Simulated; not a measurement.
# Ag2K2Te2, a composed functional: a self-consistent calculation at fixed positions

Program: an electronic-structure code (development build), plane waves with its own PAW datasets. The cell is a known structure type with other elements put in, at an estimated volume. It was generated, and needn't be a real material.

## Input

Lengths are in Å, energies in eV and positions fractional. Keys for the starting density, mixing and convergence are left out.

```yaml
crystal:
  lattice:
    - [4.807301, 0.0, 0.0]
    - [0.0, 4.807301, 0.0]
    - [0.0, 0.0, 7.803633]
  atoms:
    - { symbol: Ag, position: [0.75, 0.25, 0.5] }
    - { symbol: Ag, position: [0.25, 0.75, 0.5] }
    - { symbol: K, position: [0.25, 0.25, 0.166] }
    - { symbol: K, position: [0.75, 0.75, 0.834] }
    - { symbol: Te, position: [0.25, 0.25, 0.723] }
    - { symbol: Te, position: [0.75, 0.75, 0.277] }
kpoints:
  mp_grid: { grid: [2, 2, 1], shift: [0, 0, 0] }
magnetization:
  spin_polarized: false
scf:
  occupations: { method: fermi_dirac, width: 0.1445 }
hamiltonian:
  pseudopotentials: { kind: paw }
  xc: { exchange: pbesol, correlation: pbesol, exx: { coeff: 0.416 } }
basis:
  ecutwfc: 420
```

## Result

The hybrid ran on the mesh above. Its free energy and density were then corrected to a 4×4×3 mesh, by adding the change that a PBEsol run showed between the two meshes.

- Free energy: -32067.5086 eV per cell, -5344.5848 eV per atom (its zero depends on the PAW datasets)
- Valence electrons: 88
- k-points at the start of the run: 3
- Spin: not polarised

Electrons near each atom are the smooth valence density's integral over a sphere (radii in Å: Ag 1.40, K 1.40, Te 1.40). The spheres may overlap, only waves up to 11 Å⁻¹ are summed, and the values aren't ionic charges.

| Atom | Electrons |
|---|---|
| Ag 1 | 17.98 |
| Ag 2 | 17.98 |
| K 3 | 7.84 |
| K 4 | 7.84 |
| Te 5 | 14.16 |
| Te 6 | 14.16 |

Long-wave Fourier components of the smooth valence density, as its integral over the cell times exp(-iG·r), in electrons:

| h k l | d, Å | Re | Im |
|---|---|---|---|
| 0 0 1 | 7.804 | -32.5 | 0.00 |
| 0 1 1 | 4.093 | 12.4 | 0.00 |
| 0 1 -1 | 4.093 | -12.4 | 0.00 |
| 1 0 1 | 4.093 | 12.4 | 0.00 |
| 1 0 -1 | 4.093 | -12.4 | 0.00 |
| 0 0 2 | 3.902 | 1.69 | 0.00 |
| 1 1 0 | 3.399 | -4.52 | 0.00 |
| 1 -1 0 | 3.399 | 4.52 | 0.00 |
| 1 1 1 | 3.116 | -28.1 | 0.00 |
| 1 1 -1 | 3.116 | -28.1 | 0.00 |
| 1 -1 1 | 3.116 | 28.1 | 0.00 |
| 1 -1 -1 | 3.116 | 28.1 | 0.00 |
| 0 1 2 | 3.030 | -15.1 | 0.00 |
| 0 1 -2 | 3.030 | 15.1 | 0.00 |

This state isn't known to be the ground state.
